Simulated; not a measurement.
# Ga3Sb3Mn3, a composed functional: a self-consistent calculation at fixed positions

Program: an electronic-structure code (development build), plane waves with its own PAW datasets. The cell is a known structure type with other elements put in, at an estimated volume. It was generated, and needn't be a real material.

## Input

Lengths are in Å, energies in eV and positions fractional. Keys for the starting density, mixing and convergence are left out.

```yaml
crystal:
  lattice:
    - [3.52759, 6.109965, 0.0]
    - [-3.52759, 6.109965, 0.0]
    - [0.0, 0.0, 4.298168]
  atoms:
    - { symbol: Ga, position: [0.2513, 0.7487, 0.0] }
    - { symbol: Ga, position: [0.7487, 0.0, 0.0] }
    - { symbol: Ga, position: [0.0, 0.2513, 0.0] }
    - { symbol: Sb, position: [0.5764, 0.4236, 0.5] }
    - { symbol: Sb, position: [0.4236, 0.0, 0.5] }
    - { symbol: Sb, position: [0.0, 0.5764, 0.5] }
    - { symbol: Mn, position: [0.0, 0.0, 0.5] }
    - { symbol: Mn, position: [0.3333, 0.3334, 0.0] }
    - { symbol: Mn, position: [0.6667, 0.6666, 0.0] }
kpoints:
  mp_grid: { grid: [3, 3, 4], shift: [0.0, 0.0, 0.5] }
magnetization:
  spin_polarized: false
scf:
  occupations: { method: fermi_dirac }
  lower_state_search: "off"
hamiltonian:
  pseudopotentials: { kind: paw }
  xc: { exchange: r2scan, correlation: pbe }
basis:
  ecutwfc: 500
```

## Result

- Free energy: -42567.6724 eV per cell, -4729.7414 eV per atom (its zero depends on the PAW datasets)
- Energy extrapolated to zero smearing: -42567.4391 eV per cell
- Valence electrons: 129
- k-points at the start of the run: 8
- Spin: not polarised

Electrons near each atom are the smooth valence density's integral over a sphere (radii in Å: Ga 1.40, Sb 1.40, Mn 1.40). The spheres may overlap, only waves up to 11 Å⁻¹ are summed, and the values aren't ionic charges.

| Atom | Electrons |
|---|---|
| Ga 1 | 11.88 |
| Ga 2 | 11.88 |
| Ga 3 | 11.88 |
| Sb 4 | 12.95 |
| Sb 5 | 12.95 |
| Sb 6 | 12.95 |
| Mn 7 | 14.18 |
| Mn 8 | 14.20 |
| Mn 9 | 14.20 |

Long-wave Fourier components of the smooth valence density, as its integral over the cell times exp(-iG·r), in electrons:

| h k l | d, Å | Re | Im |
|---|---|---|---|
| 0 1 0 | 6.110 | 1.52 | 0.00 |
| 1 0 0 | 6.110 | 1.53 | 0.00 |
| 1 1 0 | 6.110 | 1.53 | 0.00 |
| 0 0 1 | 4.298 | 10.6 | 0.00 |
| 1 -1 0 | 3.528 | 12.1 | 2.35 |
| 1 2 0 | 3.528 | 12.1 | 2.35 |
| 2 1 0 | 3.528 | 12.1 | -2.35 |
| 0 1 1 | 3.515 | -5.39 | 0.00 |
| 0 1 -1 | 3.515 | -5.39 | 0.00 |
| 1 0 1 | 3.515 | -5.37 | 0.00 |
| 1 0 -1 | 3.515 | -5.37 | 0.00 |
| 1 1 1 | 3.515 | -5.37 | 0.00 |
| 1 1 -1 | 3.515 | -5.37 | 0.00 |
| 0 2 0 | 3.055 | 10.1 | 0.00 |

This state isn't known to be the ground state.
